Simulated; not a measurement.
# Y2Ir4Si3, r2SCAN: a self-consistent calculation at fixed positions

Program: an electronic-structure code (development build), plane waves with its own PAW datasets. The cell is a crystal's, with a point defect. It was generated, and needn't be a real material.

## Input

Lengths are in Å, energies in eV and positions fractional. Keys for the starting density, mixing and convergence are left out.

```yaml
crystal:
  lattice:
    - [-1.97243, 2.092788, 4.954819]
    - [4.115392, 0.022444, 0.060551]
    - [2.017318, 6.16436, -4.889851]
  atoms:
    - { symbol: "Y", position: [0.973587, 0.022113, 0.944853] }
    - { symbol: "Y", position: [0.494037, 0.004102, 0.479322] }
    - { symbol: Ir, position: [0.121876, 0.2353, 0.599099] }
    - { symbol: Ir, position: [0.638255, 0.268353, 0.12006] }
    - { symbol: Ir, position: [0.375581, 0.742621, 0.872134] }
    - { symbol: Ir, position: [0.906076, 0.793983, 0.354528] }
    - { symbol: Si, position: [0.073064, 0.388586, 0.338762] }
    - { symbol: Si, position: [0.497883, 0.603071, 0.231153] }
    - { symbol: Si, position: [0.977548, 0.600824, 0.716784] }
kpoints:
  mp_grid: { grid: [4, 5, 3], shift: [0.5, 0.0, 0.5] }
magnetization:
  spin_polarized: false
scf:
  occupations: { method: fermi_dirac }
  lower_state_search: "off"
hamiltonian:
  pseudopotentials: { kind: paw }
  xc: r2scan
basis:
  ecutwfc: 500
```

## Result

- Free energy: -57435.6762 eV per cell, -6381.7418 eV per atom (its zero depends on the PAW datasets)
- Energy extrapolated to zero smearing: -57435.5968 eV per cell
- Valence electrons: 102
- k-points at the start of the run: 30
- Spin: not polarised

Electrons near each atom are the smooth valence density's integral over a sphere (radii in Å: Y 1.40, Ir 1.40, Si 1.40). The spheres may overlap, only waves up to 11 Å⁻¹ are summed, and the values aren't ionic charges.

| Atom | Electrons |
|---|---|
| Y 1 | 8.83 |
| Y 2 | 8.84 |
| Ir 3 | 16.42 |
| Ir 4 | 16.08 |
| Ir 5 | 16.02 |
| Ir 6 | 16.51 |
| Si 7 | 4.95 |
| Si 8 | 4.13 |
| Si 9 | 4.03 |

Long-wave Fourier components of the smooth valence density, as its integral over the cell times exp(-iG·r), in electrons:

| h k l | d, Å | Re | Im |
|---|---|---|---|
| 0 0 1 | 7.582 | -2.50 | -3.50 |
| 1 0 0 | 5.206 | 4.94 | -0.95 |
| 1 0 -1 | 4.967 | -39.6 | 3.62 |
| 0 1 0 | 3.841 | 11.3 | -0.54 |
| 1 0 1 | 3.833 | 7.73 | 6.77 |
| 0 0 2 | 3.791 | 8.20 | 6.81 |
| 1 -1 -1 | 3.762 | 8.74 | 1.05 |
| 0 1 1 | 3.657 | -5.06 | 3.06 |
| 1 -1 0 | 3.593 | 1.11 | 2.96 |
| 1 0 -2 | 3.559 | -5.02 | -6.75 |
| 0 1 -1 | 3.234 | -2.59 | 1.23 |
| 1 -1 -2 | 3.183 | 3.66 | 1.88 |
| 0 1 2 | 2.929 | -26.0 | -1.38 |
| 1 -1 1 | 2.899 | -27.0 | -0.79 |

This state isn't known to be the ground state.
